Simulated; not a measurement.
# F4Au2In2, PBE: a self-consistent calculation at fixed positions

Program: an electronic-structure code (development build), plane waves with its own PAW datasets. The cell is a known structure type with other elements put in, at an estimated volume. It was generated, and needn't be a real material.

## Input

Lengths are in Å, energies in eV and positions fractional. Keys for the starting density, mixing and convergence are left out.

```yaml
crystal:
  lattice:
    - [1.763382, 3.054265, 0.0]
    - [-1.763382, 3.054265, 0.0]
    - [0.0, 0.0, 13.245433]
  atoms:
    - { symbol: F, position: [0.3333, 0.3334, 0.0841] }
    - { symbol: F, position: [0.6666, 0.6667, 0.5841] }
    - { symbol: F, position: [0.3333, 0.3334, 0.4159] }
    - { symbol: F, position: [0.6667, 0.6667, 0.9159] }
    - { symbol: Au, position: [0.3333, 0.3334, 0.25] }
    - { symbol: Au, position: [0.6666, 0.6667, 0.75] }
    - { symbol: In, position: [0.0, 0.0, 0.0] }
    - { symbol: In, position: [0.0, 0.0, 0.5] }
kpoints:
  mp_grid: { grid: [6, 6, 2], shift: [0.0, 0.0, 0.5] }
magnetization:
  spin_polarized: false
scf:
  occupations: { method: fermi_dirac }
  lower_state_search: "off"
hamiltonian:
  pseudopotentials: { kind: paw }
  xc: pbe
total_charge: 2
basis:
  ecutwfc: 420
```

## Result

- Free energy: -40742.3723 eV per cell, -5092.7965 eV per atom (its zero depends on the PAW datasets)
- Energy extrapolated to zero smearing: -40742.3594 eV per cell
- Valence electrons: 90
- k-points at the start of the run: 36
- Spin: not polarised

Electrons near each atom are the smooth valence density's integral over a sphere (radii in Å: F 0.96, Au 1.40, In 1.40). The spheres may overlap, only waves up to 11 Å⁻¹ are summed, and the values aren't ionic charges.

| Atom | Electrons |
|---|---|
| F 1 | 6.64 |
| F 2 | 6.63 |
| F 3 | 6.63 |
| F 4 | 6.64 |
| Au 5 | 17.42 |
| Au 6 | 17.42 |
| In 7 | 11.09 |
| In 8 | 11.09 |

Long-wave Fourier components of the smooth valence density, as its integral over the cell times exp(-iG·r), in electrons:

| h k l | d, Å | Re | Im |
|---|---|---|---|
| 0 0 2 | 6.623 | 1.30 | 0.00 |
| 0 0 4 | 3.311 | 30.1 | 0.00 |
| 1 0 0 | 3.054 | -7.57 | -0.01 |
| 0 1 0 | 3.054 | -7.57 | 0.01 |
| 1 1 0 | 3.054 | -7.56 | 0.00 |
| 1 0 1 | 2.976 | -29.4 | -0.01 |
| 1 0 -1 | 2.976 | 29.4 | 0.01 |
| 0 1 1 | 2.976 | -29.4 | 0.01 |
| 0 1 -1 | 2.976 | 29.4 | -0.01 |
| 1 1 1 | 2.976 | 29.4 | 0.00 |
| 1 1 -1 | 2.976 | -29.4 | 0.00 |
| 0 1 2 | 2.773 | 19.7 | 0.00 |
| 0 1 -2 | 2.773 | 19.7 | 0.00 |
| 1 0 2 | 2.773 | 19.7 | 0.01 |

This state isn't known to be the ground state.
